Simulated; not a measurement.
# Rh4Re2, PBEsol: a self-consistent calculation at fixed positions

Program: an electronic-structure code (development build), plane waves with its own PAW datasets. The cell is a known structure type with other elements put in, at an estimated volume. It was generated, and needn't be a real material.

## Input

Lengths are in Å, energies in eV and positions fractional. Keys for the starting density, mixing and convergence are left out.

```yaml
crystal:
  lattice:
    - [0.0, 3.39441477, 3.39441477]
    - [3.39441477, 0.0, 3.39441477]
    - [3.39441477, 3.39441477, 0.0]
  atoms:
    - { symbol: Rh, position: [0.625, 0.625, 0.625] }
    - { symbol: Rh, position: [0.125, 0.625, 0.625] }
    - { symbol: Rh, position: [0.625, 0.625, 0.125] }
    - { symbol: Rh, position: [0.625, 0.125, 0.625] }
    - { symbol: Re, position: [0.0, 0.0, 0.0] }
    - { symbol: Re, position: [0.25, 0.25, 0.25] }
kpoints:
  mp_grid: { grid: [5, 5, 5], shift: [0.0, 0.0, 0.0] }
magnetization:
  spin_polarized: false
scf:
  occupations: { method: fermi_dirac }
  lower_state_search: "off"
hamiltonian:
  pseudopotentials: { kind: paw }
  xc: pbesol
basis:
  ecutwfc: 420
```

## Result

- Free energy: -46826.3083 eV per cell, -7804.3847 eV per atom (its zero depends on the PAW datasets)
- Energy extrapolated to zero smearing: -46826.2107 eV per cell
- Valence electrons: 98
- k-points at the start of the run: 10
- Spin: not polarised

Electrons near each atom are the smooth valence density's integral over a sphere (radii in Å: Rh 1.40, Re 1.40). The spheres may overlap, only waves up to 11 Å⁻¹ are summed, and the values aren't ionic charges.

| Atom | Electrons |
|---|---|
| Rh 1 | 17.20 |
| Rh 2 | 17.20 |
| Rh 3 | 17.20 |
| Rh 4 | 17.20 |
| Re 5 | 13.61 |
| Re 6 | 13.61 |

Long-wave Fourier components of the smooth valence density, as its integral over the cell times exp(-iG·r), in electrons:

| h k l | d, Å | Re | Im |
|---|---|---|---|
| 0 0 1 | 3.920 | -7.73 | 7.73 |
| 0 1 0 | 3.920 | -7.73 | 7.73 |
| 1 0 0 | 3.920 | -7.73 | 7.73 |
| 1 1 1 | 3.920 | -7.73 | -7.73 |
| 0 1 -1 | 2.400 | 12.2 | 0.00 |
| 1 0 -1 | 2.400 | 12.2 | 0.00 |
| 1 1 2 | 2.400 | 12.2 | 0.00 |
| 1 2 1 | 2.400 | 12.2 | 0.00 |
| 1 -1 0 | 2.400 | 12.2 | 0.00 |
| 2 1 1 | 2.400 | 12.2 | 0.00 |
| 0 1 2 | 2.047 | 14.4 | 14.4 |
| 0 2 1 | 2.047 | 14.4 | 14.4 |
| 1 0 2 | 2.047 | 14.4 | 14.4 |
| 1 1 -1 | 2.047 | 14.4 | -14.4 |

This state isn't known to be the ground state.
